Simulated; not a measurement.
# Na2Cd8As6, a composed functional: a self-consistent calculation at fixed positions

Program: an electronic-structure code (development build), plane waves with its own PAW datasets. The cell is a slab in vacuum. It was generated, and needn't be a real material.

## Input

Lengths are in Å, energies in eV and positions fractional. Keys for the starting density, mixing and convergence are left out.

```yaml
crystal:
  lattice:
    - [4.360979, 0.0, 0.0]
    - [2.082347, -11.356731, 0.0]
    - [0.0, 0.0, 23.97899918]
  atoms:
    - { symbol: Na, position: [0.334509, 0.484736, 0.39372249] }
    - { symbol: Na, position: [0.839519, 0.449157, 0.55183944] }
    - { symbol: Cd, position: [0.438982, 0.261194, 0.49046361] }
    - { symbol: Cd, position: [0.968366, 0.22119, 0.64552315] }
    - { symbol: Cd, position: [0.727567, 0.695432, 0.46255766] }
    - { symbol: Cd, position: [0.268147, 0.651399, 0.61610274] }
    - { symbol: Cd, position: [0.623725, 0.889033, 0.36265198] }
    - { symbol: Cd, position: [0.159814, 0.858866, 0.51773497] }
    - { symbol: Cd, position: [0.041931, 0.081908, 0.42951641] }
    - { symbol: Cd, position: [0.558361, 0.056636, 0.58694185] }
    - { symbol: As, position: [0.734029, 0.658569, 0.35447685] }
    - { symbol: As, position: [0.260466, 0.619928, 0.50616086] }
    - { symbol: As, position: [0.902728, 0.328054, 0.44076318] }
    - { symbol: As, position: [0.445313, 0.28589, 0.59960848] }
    - { symbol: As, position: [0.570613, 0.973773, 0.47507611] }
    - { symbol: As, position: [0.105222, 0.93888, 0.63121312] }
kpoints:
  mp_grid: { grid: [4, 2, 1], shift: [0.0, 0.5, 0.0] }
magnetization:
  spin_polarized: false
scf:
  occupations: { method: fermi_dirac, width: 0.038 }
  lower_state_search: "off"
hamiltonian:
  pseudopotentials: { kind: paw }
  xc: { exchange: rpbe, correlation: vwn5 }
efield:
  axis: 3
  dipole_correction: true
basis:
  ecutwfc: 420
```

## Result

- Free energy: -98941.0813 eV per cell, -6183.8176 eV per atom (its zero depends on the PAW datasets)
- Energy extrapolated to zero smearing: -98941.0600 eV per cell
- Valence electrons: 268
- k-points at the start of the run: 4
- Spin: not polarised

Electrons near each atom are the smooth valence density's integral over a sphere (radii in Å: Na 1.40, Cd 1.40, As 1.40). The spheres may overlap, only waves up to 11 Å⁻¹ are summed, and the values aren't ionic charges.

| Atom | Electrons |
|---|---|
| Na 1 | 8.22 |
| Na 2 | 8.24 |
| Cd 3 | 18.84 |
| Cd 4 | 18.75 |
| Cd 5 | 18.88 |
| Cd 6 | 18.63 |
| Cd 7 | 18.64 |
| Cd 8 | 18.77 |
| Cd 9 | 18.69 |
| Cd 10 | 18.77 |
| As 11 | 13.87 |
| As 12 | 14.18 |
| As 13 | 14.09 |
| As 14 | 14.22 |
| As 15 | 14.14 |
| As 16 | 13.85 |

Long-wave Fourier components of the smooth valence density, as its integral over the cell times exp(-iG·r), in electrons:

| h k l | d, Å | Re | Im |
|---|---|---|---|
| 0 0 1 | 23.979 | -224 | 10.1 |
| 0 0 2 | 11.989 | 119 | -12.1 |
| 0 1 0 | 11.357 | 28.6 | 6.31 |
| 0 1 1 | 10.264 | 1.69 | 2.18 |
| 0 1 -1 | 10.264 | -46.9 | -9.99 |
| 0 1 2 | 8.245 | -19.0 | -7.69 |
| 0 1 -2 | 8.245 | 35.8 | 6.67 |
| 0 0 3 | 7.993 | -15.2 | 2.45 |
| 0 1 3 | 6.536 | 11.4 | 3.31 |
| 0 1 -3 | 6.536 | -1.32 | -1.28 |
| 0 0 4 | 5.995 | -35.3 | 15.9 |
| 0 2 0 | 5.678 | -19.1 | -12.2 |
| 0 2 1 | 5.526 | 23.8 | -0.84 |
| 0 2 -1 | 5.526 | 5.90 | 18.8 |

This state isn't known to be the ground state.
